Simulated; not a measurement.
# S4TiZr, BLYP +U: a self-consistent calculation at fixed positions

Program: an electronic-structure code (development build), plane waves with its own PAW datasets. The cell is a known structure type with other elements put in, then strained and with its atoms displaced. It was generated, and needn't be a real material.

## Input

Lengths are in Å, energies in eV and positions fractional. Keys for the starting density, mixing and convergence are left out.

```yaml
crystal:
  lattice:
    - [5.888802, 0.020091, -0.157767]
    - [0.012084, 3.551331, -0.041128]
    - [-0.160353, -0.069499, 6.030743]
  atoms:
    - { symbol: S, position: [0.239568, 0.982288, 0.337519] }
    - { symbol: S, position: [0.746122, 0.98182, 0.672013] }
    - { symbol: Ti, position: [0.005986, 0.001628, 0.989644] }
    - { symbol: S, position: [0.246382, 0.518002, 0.831733] }
    - { symbol: S, position: [0.759316, 0.491323, 0.157161] }
    - { symbol: Zr, position: [0.978927, 0.498665, 0.502102] }
kpoints:
  mp_grid: { grid: [3, 5, 3], shift: [0.0, 0.0, 0.5] }
magnetization:
  spin_polarized: false
scf:
  occupations: { method: fermi_dirac }
hamiltonian:
  pseudopotentials: { kind: paw }
  xc: blyp
  hubbard:
    projectors: all-electron-ortho-atomic
    sites: [{ species: Ti, l: d, u: 3.08, j: 0.55 }]
basis:
  ecutwfc: 420
```

## Result

- Free energy: -10334.8563 eV per cell, -1722.4761 eV per atom (its zero depends on the PAW datasets)
- Energy extrapolated to zero smearing: -10334.8527 eV per cell
- Valence electrons: 48
- k-points at the start of the run: 23
- Spin: not polarised

Electrons near each atom are the smooth valence density's integral over a sphere (radii in Å: S 1.32, Ti 1.40, Zr 1.40). The spheres may overlap, only waves up to 11 Å⁻¹ are summed, and the values aren't ionic charges.

| Atom | Electrons |
|---|---|
| S 1 | 5.41 |
| S 2 | 5.49 |
| Ti 3 | 10.88 |
| S 4 | 5.41 |
| S 5 | 5.44 |
| Zr 6 | 10.23 |

Eigenvalues of the Hubbard occupation matrices (for one spin):

- Ti 3 3d: 0.13 0.16 0.18 0.38 0.41

Long-wave Fourier components of the smooth valence density, as its integral over the cell times exp(-iG·r), in electrons:

| h k l | d, Å | Re | Im |
|---|---|---|---|
| 0 0 1 | 6.023 | 0.75 | 1.08 |
| 1 0 0 | 5.882 | 20.2 | 0.86 |
| 1 0 -1 | 4.325 | 1.10 | -1.21 |
| 1 0 1 | 4.101 | 0.89 | -0.65 |
| 0 1 0 | 3.551 | 1.06 | 0.84 |
| 0 1 -1 | 3.090 | 8.16 | -0.67 |
| 1 1 0 | 3.048 | 1.68 | -1.13 |
| 1 -1 0 | 3.032 | 0.78 | -0.98 |
| 0 1 1 | 3.029 | 7.25 | 0.13 |
| 0 0 2 | 3.012 | 7.81 | 0.77 |
| 2 0 0 | 2.941 | 2.46 | 0.72 |
| 1 1 -1 | 2.773 | 19.9 | 0.45 |
| 1 0 -2 | 2.740 | 3.68 | -0.35 |
| 1 -1 -1 | 2.717 | 18.9 | -0.14 |

This state isn't known to be the ground state.
